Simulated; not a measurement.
# Li2Yb2S4, PBE: a self-consistent calculation at fixed positions

Program: an electronic-structure code (development build), plane waves with its own PAW datasets. The cell is a known structure type with other elements put in, at an estimated volume. It was generated, and needn't be a real material.

## Input

Lengths are in Å, energies in eV and positions fractional. Keys for the starting density, mixing and convergence are left out.

```yaml
crystal:
  lattice:
    - [0.0, 6.49194745, 0.0]
    - [-3.74812987, 4.32796199, 6.18743125]
    - [0.0, 4.32796199, 6.18743125]
  atoms:
    - { symbol: Li, position: [0.0, 0.0, 0.0] }
    - { symbol: Li, position: [0.5, 0.5, 0.5] }
    - { symbol: Yb, position: [0.0, 0.0, 0.5], spin: 1.0 }
    - { symbol: Yb, position: [0.5, 0.5, 0.0], spin: 1.0 }
    - { symbol: S, position: [0.01336, 0.5, 0.22996] }
    - { symbol: S, position: [0.51336, 0.0, 0.72996] }
    - { symbol: S, position: [0.48664, 0.0, 0.27004] }
    - { symbol: S, position: [0.98664, 0.5, 0.77004] }
kpoints:
  mp_grid: { grid: [4, 5, 6], shift: [0.0, 0.5, 0.5] }
magnetization:
  spin_polarized: true
scf:
  occupations: { method: fermi_dirac }
hamiltonian:
  pseudopotentials: { kind: paw }
  xc: pbe
basis:
  ecutwfc: 420
```

## Result

- Free energy: -31619.9324 eV per cell, -3952.4915 eV per atom (its zero depends on the PAW datasets)
- Energy extrapolated to zero smearing: -31619.7709 eV per cell
- Valence electrons: 78
- k-points at the start of the run: 60
- Spin: collinear
- Total spin moment of the cell: about 1.2 μB

Electrons near each atom are the smooth valence density's integral over a sphere (radii in Å: Li 1.40, Yb 1.40, S 1.32). The spheres may overlap, only waves up to 11 Å⁻¹ are summed, and the values aren't ionic charges. The spin moments are the program's own, from other spheres that don't overlap.

| Atom | Electrons | Spin moment, μB |
|---|---|---|
| Li 1 | 2.52 | 0.00 |
| Li 2 | 2.52 | 0.00 |
| Yb 3 | 22.25 | 0.45 |
| Yb 4 | 22.25 | 0.45 |
| S 5 | 5.47 | 0.05 |
| S 6 | 5.47 | 0.05 |
| S 7 | 5.47 | 0.05 |
| S 8 | 5.47 | 0.05 |

Long-wave Fourier components of the smooth valence density, as its integral over the cell times exp(-iG·r), in electrons:

| h k l | d, Å | Re | Im |
|---|---|---|---|
| 0 1 1 | 6.187 | -40.4 | 0.00 |
| 1 0 1 | 3.197 | -29.7 | 0.00 |
| 1 2 1 | 3.197 | -29.7 | 0.00 |
| 2 1 1 | 3.197 | -29.7 | 0.00 |
| 0 2 2 | 3.094 | 26.2 | 0.00 |
| 1 1 0 | 3.064 | 25.7 | 0.00 |
| 1 -1 0 | 3.064 | 25.7 | 0.00 |
| 2 2 2 | 3.064 | 25.7 | 0.00 |
| 2 0 0 | 2.660 | 42.0 | 0.00 |
| 1 1 2 | 2.660 | 42.0 | 0.00 |
| 1 3 2 | 2.660 | 42.0 | 0.00 |
| 1 0 -1 | 2.444 | -23.6 | 0.00 |
| 1 -2 -1 | 2.444 | -23.6 | 0.00 |
| 2 3 3 | 2.444 | -23.6 | 0.00 |

This state isn't known to be the ground state.
